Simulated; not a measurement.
# Cr4Si2O8, PBE +U: a self-consistent calculation at fixed positions

Program: an electronic-structure code (development build), plane waves with its own PAW datasets. The cell matches entry 9006276 of the Crystallography Open Database, at 0.979 times its volume per atom.

## Input

Lengths are in Å, energies in eV and positions fractional. Keys for the starting density, mixing and convergence are left out.

```yaml
crystal:
  lattice:
    - [0.0, 5.54455776, 4.7621938]
    - [2.83060868, 0.0, 4.7621938]
    - [2.83060868, 5.54455776, 0.0]
  atoms:
    - { symbol: Cr, position: [0.4816, 0.4816, 0.7684], spin: 3.0 }
    - { symbol: Cr, position: [0.7684, 0.7684, 0.4816], spin: 3.0 }
    - { symbol: Cr, position: [0.5184, 0.5184, 0.2316], spin: 3.0 }
    - { symbol: Cr, position: [0.2316, 0.2316, 0.5184], spin: 3.0 }
    - { symbol: Si, position: [0.125, 0.125, 0.125] }
    - { symbol: Si, position: [0.875, 0.875, 0.875] }
    - { symbol: O, position: [0.3229, 0.1401, 0.7747] }
    - { symbol: O, position: [0.1401, 0.3229, 0.2623] }
    - { symbol: O, position: [0.2623, 0.7747, 0.1401] }
    - { symbol: O, position: [0.7747, 0.2623, 0.3229] }
    - { symbol: O, position: [0.6771, 0.8599, 0.2253] }
    - { symbol: O, position: [0.8599, 0.6771, 0.7377] }
    - { symbol: O, position: [0.7377, 0.2253, 0.8599] }
    - { symbol: O, position: [0.2253, 0.7377, 0.6771] }
kpoints:
  mp_grid: { grid: [4, 4, 4], shift: [0.5, 0.0, 0.5] }
magnetization:
  spin_polarized: true
scf:
  occupations: { method: fermi_dirac, width: 0.0154 }
hamiltonian:
  pseudopotentials: { kind: paw }
  xc: pbe
  hubbard:
    projectors: all-electron-ortho-atomic
    sites: [{ species: Cr, l: d, u_eff: 3.5 }]
basis:
  ecutwfc: 420
```

## Result

- Free energy: -19324.1323 eV per cell, -1380.2952 eV per atom (its zero depends on the PAW datasets)
- Energy extrapolated to zero smearing: -19324.1323 eV per cell
- Valence electrons: 112
- k-points at the start of the run: 32 (the crystal's symmetry wasn't imposed)
- Spin: collinear
- Total spin moment of the cell: about 0.0 μB

Electrons near each atom are the smooth valence density's integral over a sphere (radii in Å: Cr 1.40, Si 1.40, O 0.95). The spheres may overlap, only waves up to 11 Å⁻¹ are summed, and the values aren't ionic charges. The spin moments are the program's own, from other spheres that don't overlap.

| Atom | Electrons | Spin moment, μB |
|---|---|---|
| Cr 1 | 13.45 | -2.98 |
| Cr 2 | 13.45 | 2.98 |
| Cr 3 | 13.45 | 2.98 |
| Cr 4 | 13.45 | -2.98 |
| Si 5 | 7.36 | 0.00 |
| Si 6 | 7.36 | 0.00 |
| O 7 | 5.89 | -0.01 |
| O 8 | 5.89 | -0.01 |
| O 9 | 5.89 | 0.01 |
| O 10 | 5.89 | 0.01 |
| O 11 | 5.89 | 0.01 |
| O 12 | 5.89 | 0.01 |
| O 13 | 5.89 | -0.01 |
| O 14 | 5.89 | -0.01 |

Long-wave Fourier components of the smooth valence density, as its integral over the cell times exp(-iG·r), in electrons:

| h k l | d, Å | Re | Im |
|---|---|---|---|
| 0 1 0 | 4.456 | -14.1 | 0.00 |
| 0 0 1 | 4.456 | -14.1 | 0.00 |
| 1 0 0 | 4.456 | -14.1 | 0.00 |
| 1 1 1 | 4.456 | 14.1 | 0.00 |
| 2 1 1 | 3.613 | 1.15 | 0.00 |
| 0 1 -1 | 3.613 | -1.15 | 0.00 |
| 1 0 2 | 2.943 | 0.15 | 0.00 |
| 1 -1 1 | 2.943 | -0.15 | 0.00 |
| 2 0 1 | 2.943 | 0.15 | 0.00 |
| 2 1 2 | 2.943 | 0.15 | 0.00 |
| 2 0 2 | 2.772 | -25.6 | 0.00 |
| 1 1 -1 | 2.687 | 27.2 | 0.00 |
| 1 2 0 | 2.687 | -27.2 | 0.00 |
| 2 1 0 | 2.687 | -27.2 | 0.00 |

This state isn't known to be the ground state.
